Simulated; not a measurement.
# In24Ni16, PBEsol: a self-consistent calculation at fixed positions

Program: an electronic-structure code (development build), plane waves with its own PAW datasets. The cell is a slab in vacuum. It was generated, and needn't be a real material.

## Input

Lengths are in Å, energies in eV and positions fractional. Keys for the starting density, mixing and convergence are left out.

```yaml
crystal:
  lattice:
    - [5.325596, 0.0, 0.0]
    - [-0.02774, -4.429797, 0.0]
    - [0.0, 0.0, 46.44451856]
  atoms:
    - { symbol: In, position: [0.971624, 0.394309, 0.23855636] }
    - { symbol: In, position: [0.981672, 0.886148, 0.31955503] }
    - { symbol: In, position: [0.920827, 0.332928, 0.40174901] }
    - { symbol: In, position: [0.9043, 0.822572, 0.48449611] }
    - { symbol: In, position: [0.924393, 0.277873, 0.56482963] }
    - { symbol: In, position: [0.94537, 0.803662, 0.65171581] }
    - { symbol: In, position: [0.858176, 0.262619, 0.73199199] }
    - { symbol: In, position: [0.895704, 0.722977, 0.81698594] }
    - { symbol: In, position: [0.649796, 0.435471, 0.18686026] }
    - { symbol: In, position: [0.637137, 0.919419, 0.26721672] }
    - { symbol: In, position: [0.591657, 0.406878, 0.3463461] }
    - { symbol: In, position: [0.580703, 0.867702, 0.43008474] }
    - { symbol: In, position: [0.57592, 0.299105, 0.51482904] }
    - { symbol: In, position: [0.544708, 0.808941, 0.59518726] }
    - { symbol: In, position: [0.543396, 0.300409, 0.6773045] }
    - { symbol: In, position: [0.505396, 0.779157, 0.75842314] }
    - { symbol: In, position: [0.371758, 0.888855, 0.2101033] }
    - { symbol: In, position: [0.348592, 0.395896, 0.29412777] }
    - { symbol: In, position: [0.296689, 0.858248, 0.37360471] }
    - { symbol: In, position: [0.271538, 0.332316, 0.45854221] }
    - { symbol: In, position: [0.303495, 0.824794, 0.54216793] }
    - { symbol: In, position: [0.241644, 0.316405, 0.62052631] }
    - { symbol: In, position: [0.246405, 0.791176, 0.70319225] }
    - { symbol: In, position: [0.222712, 0.267652, 0.7889969] }
    - { symbol: Ni, position: [0.135944, 0.405012, 0.18301406] }
    - { symbol: Ni, position: [0.100604, 0.869201, 0.26658157] }
    - { symbol: Ni, position: [0.087186, 0.346724, 0.35096595] }
    - { symbol: Ni, position: [0.076209, 0.874883, 0.43640803] }
    - { symbol: Ni, position: [0.092025, 0.337109, 0.51359314] }
    - { symbol: Ni, position: [0.044949, 0.79696, 0.59399635] }
    - { symbol: Ni, position: [0.039469, 0.31163, 0.67749152] }
    - { symbol: Ni, position: [0.033206, 0.783133, 0.75957171] }
    - { symbol: Ni, position: [0.85042, 0.859598, 0.20808405] }
    - { symbol: Ni, position: [0.845031, 0.378815, 0.29084085] }
    - { symbol: Ni, position: [0.79538, 0.850163, 0.37574129] }
    - { symbol: Ni, position: [0.812772, 0.322242, 0.46134481] }
    - { symbol: Ni, position: [0.817837, 0.832234, 0.53816824] }
    - { symbol: Ni, position: [0.790983, 0.321238, 0.62520173] }
    - { symbol: Ni, position: [0.759422, 0.776092, 0.70416174] }
    - { symbol: Ni, position: [0.745983, 0.292925, 0.78967792] }
kpoints:
  mp_grid: { grid: [4, 4, 1], shift: [0.0, 0.0, 0.0] }
magnetization:
  spin_polarized: false
scf:
  occupations: { method: fermi_dirac, width: 0.0266 }
  lower_state_search: "off"
hamiltonian:
  pseudopotentials: { kind: paw }
  xc: pbesol
efield:
  axis: 3
  dipole_correction: true
basis:
  ecutwfc: 420
```

## Result

- Free energy: -225490.0804 eV per cell, -5637.2520 eV per atom (its zero depends on the PAW datasets)
- Energy extrapolated to zero smearing: -225490.0603 eV per cell
- Valence electrons: 600
- k-points at the start of the run: 10
- Spin: not polarised

Electrons near each atom are the smooth valence density's integral over a sphere (radii in Å: In 1.40, Ni 1.38). The spheres may overlap, only waves up to 11 Å⁻¹ are summed, and the values aren't ionic charges.

| Atom | Electrons |
|---|---|
| In 1 | 11.64 |
| In 2 | 11.62 |
| In 3 | 11.59 |
| In 4 | 11.75 |
| In 5 | 11.68 |
| In 6 | 11.68 |
| In 7 | 11.60 |
| In 8 | 11.43 |
| In 9 | 11.64 |
| In 10 | 11.62 |
| In 11 | 11.61 |
| In 12 | 11.54 |
| In 13 | 11.60 |
| In 14 | 11.52 |
| In 15 | 11.55 |
| In 16 | 11.53 |
| In 17 | 11.54 |
| In 18 | 11.57 |
| In 19 | 11.58 |
| In 20 | 11.61 |
| In 21 | 11.59 |
| In 22 | 11.61 |
| In 23 | 11.60 |
| In 24 | 11.50 |
| Ni 25 | 17.31 |
| Ni 26 | 17.68 |
| Ni 27 | 17.69 |
| Ni 28 | 17.73 |
| Ni 29 | 17.64 |
| Ni 30 | 17.66 |
| Ni 31 | 17.73 |
| Ni 32 | 17.59 |
| Ni 33 | 17.66 |
| Ni 34 | 17.73 |
| Ni 35 | 17.66 |
| Ni 36 | 17.76 |
| Ni 37 | 17.77 |
| Ni 38 | 17.64 |
| Ni 39 | 17.69 |
| Ni 40 | 17.54 |

Long-wave Fourier components of the smooth valence density, as the integral over the cell of the density times exp(-iG·r), in electrons:

| h k l | d, Å | Re | Im |
|---|---|---|---|
| 0 0 1 | 46.444 | -255 | -11.5 |
| 0 0 2 | 23.222 | -120 | -13.0 |
| 0 0 3 | 15.482 | 3.81 | 4.19 |
| 0 0 4 | 11.611 | 68.6 | 13.0 |
| 0 0 5 | 9.289 | 40.0 | 9.99 |
| 0 0 6 | 7.741 | 3.62 | -4.75 |
| 0 0 7 | 6.635 | -42.2 | -14.0 |
| 0 0 8 | 5.806 | -34.1 | -12.6 |
| 1 0 0 | 5.325 | 138 | 59.2 |
| 1 0 1 | 5.291 | -78.0 | -26.5 |
| 1 0 -1 | 5.291 | -45.7 | -20.4 |
| 1 0 2 | 5.191 | -25.1 | -14.7 |
| 1 0 -2 | 5.191 | -18.5 | -14.3 |
| 0 0 9 | 5.160 | 6.25 | 0.28 |

This state isn't known to be the ground state. Spin polarisation was switched off, and a magnetic state may lie much lower.
